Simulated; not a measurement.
# Cu2EuAl2, PBE +U with spin-orbit coupling: a self-consistent calculation at fixed positions

Program: an electronic-structure code (development build), plane waves with its own PAW datasets. The cell is a known structure type with other elements put in, at an estimated volume. It was generated, and needn't be a real material.

## Input

Lengths are in Å, energies in eV and positions fractional. Keys for the starting density, mixing and convergence are left out.

```yaml
crystal:
  lattice:
    - [0.0, 4.303969, 0.0]
    - [4.303969, 0.0, 0.0]
    - [2.151985, 2.151985, -5.540933]
  atoms:
    - { symbol: Cu, position: [0.38767, 0.38767, 0.22466], spin: 1, spin_axis: [0.0, 1.0, 0.0] }
    - { symbol: Cu, position: [0.61233, 0.61233, 0.77534], spin: 1, spin_axis: [0.0, 1.0, 0.0] }
    - { symbol: Eu, position: [0.0, 0.0, 0.0], spin: 7, spin_axis: [0.0, 1.0, 0.0] }
    - { symbol: Al, position: [0.75, 0.25, 0.5] }
    - { symbol: Al, position: [0.25, 0.75, 0.5] }
kpoints:
  mp_grid: { grid: [5, 5, 3], shift: [0.5, 0.5, 0.0] }
magnetization:
  noncollinear: true
  spin_orbit: true
scf:
  occupations: { method: fermi_dirac, width: 0.0875 }
hamiltonian:
  pseudopotentials: { kind: paw_fr }
  xc: pbe
  hubbard:
    projectors: all-electron-ortho-atomic
    sites:
      - { species: Cu, l: d, u: 5.74, j: 0.44 }
      - { species: Eu, l: f, u: 8.11, j: 0.96 }
basis:
  ecutwfc: 420
```

## Result

- Free energy: -23101.7721 eV per cell, -4620.3544 eV per atom (its zero depends on the PAW datasets)
- Energy extrapolated to zero smearing: -23101.7427 eV per cell
- Valence electrons: 61
- k-points at the start of the run: 38
- Spin: spinor wavefunctions
- Total spin moment of the cell: about (0.0, 7.0, 0.0) μB

Electrons near each atom are the smooth valence density's integral over a sphere (radii in Å: Cu 1.40, Eu 1.40, Al 1.40). The spheres may overlap, only waves up to 11 Å⁻¹ are summed, and the values aren't ionic charges. The spin moments are the program's own, under a smooth weight round each atom that overlaps its neighbours', so an atom can show some of a neighbour's spin and they needn't add up to the total.

| Atom | Electrons | Spin moment (x, y, z), μB |
|---|---|---|
| Cu 1 | 18.59 | 0.00, 0.01, 0.00 |
| Cu 2 | 18.59 | 0.00, 0.01, 0.00 |
| Eu 3 | 14.80 | -0.01, 6.36, 0.03 |
| Al 4 | 1.95 | 0.00, 0.01, 0.00 |
| Al 5 | 1.95 | 0.00, 0.01, 0.00 |

Eigenvalues of the Hubbard occupation matrices (spin and orbital together):

- Cu 1 3d: 0.98 0.98 0.98 0.98 0.98 0.98 0.98 0.98 0.98 0.99
- Cu 2 3d: 0.98 0.98 0.98 0.98 0.98 0.98 0.98 0.98 0.98 0.99
- Eu 3 4f: 0.00 0.00 0.00 0.00 0.00 0.00 0.00 0.99 0.99 0.99 0.99 1.00 1.00 1.00

Long-wave Fourier components of the smooth valence density, as its integral over the cell times exp(-iG·r), in electrons:

| h k l | d, Å | Re | Im |
|---|---|---|---|
| 0 0 1 | 5.541 | 15.8 | 0.00 |
| 0 1 1 | 4.012 | -12.7 | 0.00 |
| 1 0 1 | 4.012 | -12.7 | 0.00 |
| 0 1 0 | 4.012 | -12.7 | 0.00 |
| 1 0 0 | 4.012 | -12.7 | 0.00 |
| 1 1 1 | 3.043 | 38.3 | 0.00 |
| 1 -1 0 | 3.043 | 38.3 | 0.00 |
| 0 1 2 | 2.803 | 23.9 | 0.00 |
| 0 1 -1 | 2.803 | 23.9 | 0.00 |
| 1 0 2 | 2.803 | 23.9 | 0.00 |
| 1 0 -1 | 2.803 | 23.9 | 0.00 |
| 0 0 2 | 2.771 | -17.0 | 0.00 |
| 1 1 0 | 2.667 | 13.5 | 0.00 |
| 1 1 2 | 2.667 | 13.6 | 0.00 |

This state isn't known to be the ground state.
